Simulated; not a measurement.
# P2Tm2, PBE +U: a self-consistent calculation at fixed positions

Program: an electronic-structure code (development build), plane waves with its own PAW datasets. The cell is a known structure type with other elements put in, at an estimated volume. It was generated, and needn't be a real material.

## Input

Lengths are in Å, energies in eV and positions fractional. Keys for the starting density, mixing and convergence are left out.

```yaml
crystal:
  lattice:
    - [2.76227323, 5.52454647, 2.76227323]
    - [2.76227323, 0.0, 2.76227323]
    - [-2.76227323, 0.0, 2.76227323]
  atoms:
    - { symbol: P, position: [0.0, 0.5, 0.5] }
    - { symbol: P, position: [0.5, 0.5, 0.0] }
    - { symbol: Tm, position: [0.0, 0.0, 0.0], spin: 2.0 }
    - { symbol: Tm, position: [0.5, 0.0, 0.5], spin: 2.0 }
kpoints:
  mp_grid: { grid: [3, 6, 5], shift: [0.5, 0.0, 0.0] }
magnetization:
  spin_polarized: true
scf:
  occupations: { method: fermi_dirac }
hamiltonian:
  pseudopotentials: { kind: paw }
  xc: pbe
  hubbard:
    projectors: all-electron-ortho-atomic
    sites: [{ species: Tm, l: f, u_eff: 2.23 }]
basis:
  ecutwfc: 420
```

## Result

- Free energy: -27338.9892 eV per cell, -6834.7473 eV per atom (its zero depends on the PAW datasets)
- Energy extrapolated to zero smearing: -27338.9333 eV per cell
- Valence electrons: 56
- k-points at the start of the run: 46 (the crystal's symmetry wasn't imposed)
- Spin: collinear
- Total spin moment of the cell: about 3.5 μB

Electrons near each atom are the smooth valence density's integral over a sphere (radii in Å: P 1.39, Tm 1.40). The spheres may overlap, only waves up to 11 Å⁻¹ are summed, and the values aren't ionic charges. The spin moments are the program's own, from other spheres that don't overlap.

| Atom | Electrons | Spin moment, μB |
|---|---|---|
| P 1 | 4.66 | 0.00 |
| P 2 | 4.66 | -0.01 |
| Tm 3 | 20.85 | 1.74 |
| Tm 4 | 20.85 | 1.74 |

Long-wave Fourier components of the smooth valence density, as its integral over the cell times exp(-iG·r), in electrons:

| h k l | d, Å | Re | Im |
|---|---|---|---|
| 0 1 0 | 3.190 | 28.2 | 0.00 |
| 1 0 1 | 3.190 | 28.2 | 0.00 |
| 1 0 -1 | 3.190 | 28.2 | 0.00 |
| 2 1 0 | 3.190 | 28.2 | 0.00 |
| 2 0 0 | 2.762 | 32.8 | 0.00 |
| 1 1 -1 | 2.762 | 32.8 | 0.00 |
| 1 1 1 | 2.762 | 32.7 | 0.00 |
| 1 -1 1 | 1.953 | 22.9 | 0.00 |
| 1 -1 -1 | 1.953 | 22.9 | 0.00 |
| 3 1 1 | 1.953 | 22.9 | 0.00 |
| 3 1 -1 | 1.953 | 22.9 | 0.00 |
| 2 2 0 | 1.953 | 22.9 | 0.00 |
| 0 0 2 | 1.953 | 22.9 | 0.00 |
| 2 -1 0 | 1.666 | 19.0 | 0.00 |

This state isn't known to be the ground state. An open f shell has many self-consistent states, and a run often ends in a higher one.
